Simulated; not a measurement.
# Mn2Se4Cs4, PBE: a self-consistent calculation at fixed positions

Program: an electronic-structure code (development build), plane waves with its own PAW datasets. The cell is a known structure type with other elements put in, at an estimated volume. It was generated, and needn't be a real material.

## Input

Lengths are in Å, energies in eV and positions fractional. Keys for the starting density, mixing and convergence are left out.

```yaml
crystal:
  lattice:
    - [0.0, 0.0, 6.495388]
    - [7.685298, 0.0, 0.0]
    - [3.842649, 6.977935, -3.247694]
  atoms:
    - { symbol: Mn, position: [0.25, 0.0, 0.0] }
    - { symbol: Mn, position: [0.75, 0.0, 0.0] }
    - { symbol: Se, position: [0.9047, 0.2732, 0.8094] }
    - { symbol: Se, position: [0.0953, 0.7268, 0.1906] }
    - { symbol: Se, position: [0.5953, 0.0826, 0.1906] }
    - { symbol: Se, position: [0.4047, 0.9174, 0.8094] }
    - { symbol: Cs, position: [0.1504, 0.1924, 0.3008] }
    - { symbol: Cs, position: [0.8496, 0.8076, 0.6992] }
    - { symbol: Cs, position: [0.3496, 0.4932, 0.6992] }
    - { symbol: Cs, position: [0.6504, 0.5068, 0.3008] }
kpoints:
  mp_grid: { grid: [3, 3, 3], shift: [0.0, 0.0, 0.0] }
magnetization:
  spin_polarized: false
scf:
  occupations: { method: fermi_dirac, width: 0.0145 }
  lower_state_search: "off"
hamiltonian:
  pseudopotentials: { kind: paw }
  xc: pbe
basis:
  ecutwfc: 420
```

## Result

- Free energy: -52362.4182 eV per cell, -5236.2418 eV per atom (its zero depends on the PAW datasets)
- Energy extrapolated to zero smearing: -52362.4143 eV per cell
- Valence electrons: 130
- k-points at the start of the run: 8
- Spin: not polarised

Electrons near each atom are the smooth valence density's integral over a sphere (radii in Å: Mn 1.40, Se 1.40, Cs 1.40). The spheres may overlap, only waves up to 11 Å⁻¹ are summed, and the values aren't ionic charges.

| Atom | Electrons |
|---|---|
| Mn 1 | 14.32 |
| Mn 2 | 14.32 |
| Se 3 | 15.04 |
| Se 4 | 15.04 |
| Se 5 | 15.04 |
| Se 6 | 15.04 |
| Cs 7 | 6.71 |
| Cs 8 | 6.71 |
| Cs 9 | 6.71 |
| Cs 10 | 6.71 |

Long-wave Fourier components of the smooth valence density, as its integral over the cell times exp(-iG·r), in electrons:

| h k l | d, Å | Re | Im |
|---|---|---|---|
| 0 0 1 | 6.978 | 40.7 | 0.00 |
| 0 1 0 | 6.732 | 40.1 | 0.00 |
| 0 1 1 | 6.732 | 40.1 | 0.00 |
| 1 1 1 | 4.043 | 28.0 | 0.00 |
| 1 1 -1 | 4.043 | -28.0 | 0.00 |
| 1 -1 0 | 4.043 | -28.0 | 0.00 |
| 1 -1 -2 | 4.043 | 28.0 | 0.00 |
| 0 1 -1 | 3.980 | 28.5 | 0.00 |
| 0 1 2 | 3.980 | 28.5 | 0.00 |
| 0 2 1 | 3.843 | -14.6 | 0.00 |
| 0 0 2 | 3.489 | -25.3 | 0.00 |
| 0 2 0 | 3.366 | 13.2 | 0.00 |
| 0 2 2 | 3.366 | 13.2 | 0.00 |
| 2 0 -1 | 3.248 | 38.0 | 0.00 |

This state isn't known to be the ground state.
